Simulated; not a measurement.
# CsZn4As3, r2SCAN: a self-consistent calculation at fixed positions

Program: an electronic-structure code (development build), plane waves with its own PAW datasets. The cell is strained, with displaced atoms. It was generated, and needn't be a real material.

## Input

Lengths are in Å, energies in eV and positions fractional. Keys for the starting density, mixing and convergence are left out.

```yaml
crystal:
  lattice:
    - [4.125413, -0.002491, -0.054375]
    - [-0.002491, 4.084631, -0.010325]
    - [-0.137547, -0.026119, 10.298043]
  atoms:
    - { symbol: Cs, position: [0.006236, 0.037459, 0.512254] }
    - { symbol: Zn, position: [0.030694, 0.460497, 0.156104] }
    - { symbol: Zn, position: [0.457621, 0.971525, 0.179956] }
    - { symbol: Zn, position: [0.995095, 0.440469, 0.869808] }
    - { symbol: Zn, position: [0.555745, 0.031507, 0.858692] }
    - { symbol: As, position: [0.496324, 0.590004, 0.289875] }
    - { symbol: As, position: [0.57224, 0.521274, 0.734294] }
    - { symbol: As, position: [0.073315, 0.031856, 0.990467] }
kpoints:
  mp_grid: { grid: [5, 5, 2], shift: [0.5, 0.0, 0.0] }
magnetization:
  spin_polarized: false
scf:
  occupations: { method: fermi_dirac, width: 0.1178 }
  lower_state_search: "off"
hamiltonian:
  pseudopotentials: { kind: paw }
  xc: r2scan
basis:
  ecutwfc: 500
```

## Result

- Free energy: -33582.4210 eV per cell, -4197.8026 eV per atom (its zero depends on the PAW datasets)
- Energy extrapolated to zero smearing: -33582.4112 eV per cell
- Valence electrons: 102
- k-points at the start of the run: 26
- Spin: not polarised

Electrons near each atom are the smooth valence density's integral over a sphere (radii in Å: Cs 1.40, Zn 1.40, As 1.40). The spheres may overlap, only waves up to 11 Å⁻¹ are summed, and the values aren't ionic charges.

| Atom | Electrons |
|---|---|
| Cs 1 | 6.69 |
| Zn 2 | 11.33 |
| Zn 3 | 11.89 |
| Zn 4 | 11.80 |
| Zn 5 | 11.54 |
| As 6 | 14.63 |
| As 7 | 14.33 |
| As 8 | 14.61 |

Long-wave Fourier components of the smooth valence density, as its integral over the cell times exp(-iG·r), in electrons:

| h k l | d, Å | Re | Im |
|---|---|---|---|
| 0 0 1 | 10.295 | 27.9 | -0.75 |
| 0 0 2 | 5.148 | -18.8 | 7.25 |
| 1 0 0 | 4.124 | -6.63 | -1.28 |
| 0 1 0 | 4.085 | -5.14 | -1.55 |
| 1 0 -1 | 3.864 | 23.6 | -7.64 |
| 0 1 -1 | 3.803 | 1.09 | -6.10 |
| 1 0 1 | 3.794 | 0.54 | -2.90 |
| 0 1 1 | 3.790 | 17.6 | -8.08 |
| 0 0 3 | 3.432 | -14.6 | 10.6 |
| 1 0 -2 | 3.261 | 39.9 | -4.30 |
| 0 1 -2 | 3.208 | 26.4 | -8.90 |
| 0 1 2 | 3.192 | 29.9 | -8.82 |
| 1 0 2 | 3.178 | 29.3 | -11.0 |
| 1 -1 0 | 2.904 | -1.70 | 7.27 |

This state isn't known to be the ground state.
